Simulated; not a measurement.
# YRh3, RPBE: a self-consistent calculation at fixed positions

Program: an electronic-structure code (development build), plane waves with its own PAW datasets. The cell is a known structure type with other elements put in, at an estimated volume. It was generated, and needn't be a real material.

## Input

Lengths are in Å, energies in eV and positions fractional. Keys for the starting density, mixing and convergence are left out.

```yaml
crystal:
  lattice:
    - [4.023447, 0.0, 0.0]
    - [0.0, 4.023447, 0.0]
    - [0.0, 0.0, 4.023447]
  atoms:
    - { symbol: "Y", position: [0.0, 0.0, 0.0] }
    - { symbol: Rh, position: [0.0, 0.5, 0.5] }
    - { symbol: Rh, position: [0.5, 0.0, 0.5] }
    - { symbol: Rh, position: [0.5, 0.5, 0.0] }
kpoints:
  mp_grid: { grid: [5, 5, 5], shift: [0.5, 0.5, 0.5] }
magnetization:
  spin_polarized: false
scf:
  occupations: { method: cold, width: 0.0112 }
  lower_state_search: "off"
hamiltonian:
  pseudopotentials: { kind: paw }
  xc: rpbe
basis:
  ecutwfc: 420
```

## Result

- Free energy: -23088.4106 eV per cell, -5772.1026 eV per atom (its zero depends on the PAW datasets)
- Energy extrapolated to zero smearing: -23088.4104 eV per cell
- Valence electrons: 62
- k-points at the start of the run: 10
- Spin: not polarised

Electrons near each atom are the smooth valence density's integral over a sphere (radii in Å: Y 1.40, Rh 1.40). The spheres may overlap, only waves up to 11 Å⁻¹ are summed, and the values aren't ionic charges.

| Atom | Electrons |
|---|---|
| Y 1 | 9.23 |
| Rh 2 | 16.28 |
| Rh 3 | 16.28 |
| Rh 4 | 16.28 |

Long-wave Fourier components of the smooth valence density, as the integral over the cell of the density times exp(-iG·r), in electrons:

| h k l | d, Å | Re | Im |
|---|---|---|---|
| 0 0 1 | 4.023 | -5.97 | 0.00 |
| 0 1 0 | 4.023 | -5.97 | 0.00 |
| 1 0 0 | 4.023 | -5.97 | 0.00 |
| 0 1 1 | 2.845 | -5.27 | 0.00 |
| 0 1 -1 | 2.845 | -5.27 | 0.00 |
| 1 0 1 | 2.845 | -5.27 | 0.00 |
| 1 0 -1 | 2.845 | -5.27 | 0.00 |
| 1 1 0 | 2.845 | -5.27 | 0.00 |
| 1 -1 0 | 2.845 | -5.27 | 0.00 |
| 1 1 1 | 2.323 | 28.3 | 0.00 |
| 1 1 -1 | 2.323 | 28.3 | 0.00 |
| 1 -1 1 | 2.323 | 28.3 | 0.00 |
| 1 -1 -1 | 2.323 | 28.3 | 0.00 |
| 0 0 2 | 2.012 | 23.1 | 0.00 |

This state isn't known to be the ground state.
